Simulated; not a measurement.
# Se3CrTa2, r2SCAN: a self-consistent calculation at fixed positions

Program: an electronic-structure code (development build), plane waves with its own PAW datasets. The cell is a crystal's, with a point defect. It was generated, and needn't be a real material.

## Input

Lengths are in Å, energies in eV and positions fractional. Keys for the starting density, mixing and convergence are left out.

```yaml
crystal:
  lattice:
    - [0.001063, 3.506446, 0.005728]
    - [4.033111, -1.742967, 5.530197]
    - [3.05321, -0.008114, -5.509179]
  atoms:
    - { symbol: Se, position: [0.625358, 0.245762, 0.966086] }
    - { symbol: Cr, position: [0.003709, 0.017038, 0.021474] }
    - { symbol: Se, position: [0.909322, 0.791685, 0.54128] }
    - { symbol: Se, position: [0.085305, 0.187531, 0.453233] }
    - { symbol: Ta, position: [0.263131, 0.531582, 0.33669] }
    - { symbol: Ta, position: [0.716053, 0.482347, 0.694493] }
kpoints:
  mp_grid: { grid: [5, 3, 3], shift: [0.0, 0.0, 0.5] }
magnetization:
  spin_polarized: false
scf:
  occupations: { method: fermi_dirac, width: 0.0128 }
  lower_state_search: "off"
hamiltonian:
  pseudopotentials: { kind: paw }
  xc: r2scan
basis:
  ecutwfc: 500
```

## Result

- Free energy: -39704.7690 eV per cell, -6617.4615 eV per atom (its zero depends on the PAW datasets)
- Energy extrapolated to zero smearing: -39704.7663 eV per cell
- Valence electrons: 88
- k-points at the start of the run: 23
- Spin: not polarised

Electrons near each atom are the smooth valence density's integral over a sphere (radii in Å: Se 1.40, Cr 1.40, Ta 1.40). The spheres may overlap, only waves up to 11 Å⁻¹ are summed, and the values aren't ionic charges.

| Atom | Electrons |
|---|---|
| Se 1 | 15.17 |
| Cr 2 | 13.11 |
| Se 3 | 15.37 |
| Se 4 | 15.22 |
| Ta 5 | 11.18 |
| Ta 6 | 11.02 |

Long-wave Fourier components of the smooth valence density, as its integral over the cell times exp(-iG·r), in electrons:

| h k l | d, Å | Re | Im |
|---|---|---|---|
| 0 1 0 | 6.210 | 0.73 | -14.2 |
| 0 0 1 | 5.713 | -10.3 | 1.79 |
| 0 1 -1 | 5.519 | 14.3 | -13.2 |
| 0 1 1 | 3.529 | 8.07 | -16.4 |
| 0 2 -1 | 3.393 | 17.9 | 3.46 |
| 1 0 0 | 3.376 | 19.4 | 8.18 |
| 1 -1 0 | 3.373 | 19.3 | -7.99 |
| 0 1 -2 | 3.147 | 9.95 | -7.32 |
| 0 2 0 | 3.105 | -6.54 | -6.14 |
| 1 0 -1 | 3.067 | 1.07 | 12.4 |
| 1 -1 1 | 3.060 | 2.63 | -9.01 |
| 0 0 2 | 2.856 | 28.9 | 4.08 |
| 1 -1 -1 | 2.771 | -29.3 | -4.25 |
| 1 0 1 | 2.769 | -29.3 | 3.76 |

This state isn't known to be the ground state.
